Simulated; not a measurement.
# F6NiCr, r2SCAN +U: a self-consistent calculation at fixed positions

Program: an electronic-structure code (development build), plane waves with its own PAW datasets. The cell is a known structure type with other elements put in, at an estimated volume. It was generated, and needn't be a real material.

## Input

Lengths are in Å, energies in eV and positions fractional. Keys for the starting density, mixing and convergence are left out.

```yaml
crystal:
  lattice:
    - [0.0, 3.97032086, 3.97032086]
    - [3.97032086, 0.0, 3.97032086]
    - [3.97032086, 3.97032086, 0.0]
  atoms:
    - { symbol: F, position: [0.24575, 0.75425, 0.24575] }
    - { symbol: F, position: [0.24575, 0.75425, 0.75425] }
    - { symbol: F, position: [0.75425, 0.24575, 0.75425] }
    - { symbol: F, position: [0.75425, 0.24575, 0.24575] }
    - { symbol: F, position: [0.24575, 0.24575, 0.75425] }
    - { symbol: F, position: [0.75425, 0.75425, 0.24575] }
    - { symbol: Ni, position: [0.0, 0.0, 0.0] }
    - { symbol: Cr, position: [0.5, 0.5, 0.5] }
kpoints:
  mp_grid: { grid: [4, 4, 4], shift: [0.0, 0.0, 0.0] }
magnetization:
  spin_polarized: true
scf:
  occupations: { method: fermi_dirac }
hamiltonian:
  pseudopotentials: { kind: paw }
  xc: r2scan
  hubbard:
    projectors: atomic
    sites:
      - { species: Cr, l: d, u_eff: 4.65 }
      - { species: Ni, l: d, u_eff: 4.17 }
basis:
  ecutwfc: 500
```

## Result

- Free energy: -14083.5107 eV per cell, -1760.4388 eV per atom (its zero depends on the PAW datasets)
- Energy extrapolated to zero smearing: -14083.5094 eV per cell
- Valence electrons: 74
- k-points at the start of the run: 36 (the crystal's symmetry wasn't imposed)
- Spin: collinear
- Total spin moment of the cell: about 6.0 μB

Electrons near each atom are the smooth valence density's integral over a sphere (radii in Å: F 0.96, Ni 1.38, Cr 1.40). The spheres may overlap, only waves up to 11 Å⁻¹ are summed, and the values aren't ionic charges. The spin moments are the program's own, from other spheres that don't overlap.

| Atom | Electrons | Spin moment, μB |
|---|---|---|
| F 1 | 6.73 | 0.08 |
| F 2 | 6.73 | 0.08 |
| F 3 | 6.73 | 0.08 |
| F 4 | 6.73 | 0.08 |
| F 5 | 6.73 | 0.08 |
| F 6 | 6.73 | 0.08 |
| Ni 7 | 17.51 | 2.29 |
| Cr 8 | 13.14 | 2.64 |

Long-wave Fourier components of the smooth valence density, as the integral over the cell of the density times exp(-iG·r), in electrons:

| h k l | d, Å | Re | Im |
|---|---|---|---|
| 0 0 1 | 4.585 | 5.17 | 0.00 |
| 0 1 0 | 4.585 | 5.15 | 0.00 |
| 1 0 0 | 4.585 | 5.15 | 0.00 |
| 1 1 1 | 4.585 | 5.15 | 0.00 |
| 0 1 1 | 3.970 | 37.2 | 0.00 |
| 1 0 1 | 3.970 | 37.2 | 0.00 |
| 1 1 0 | 3.970 | 37.2 | 0.00 |
| 1 2 1 | 2.807 | 10.8 | 0.00 |
| 2 1 1 | 2.807 | 10.8 | 0.00 |
| 0 1 -1 | 2.807 | 10.8 | 0.00 |
| 1 0 -1 | 2.807 | 10.8 | 0.00 |
| 1 1 2 | 2.807 | 10.8 | 0.00 |
| 1 -1 0 | 2.807 | 10.8 | 0.00 |
| 0 1 2 | 2.394 | 3.68 | 0.00 |

This state isn't known to be the ground state.
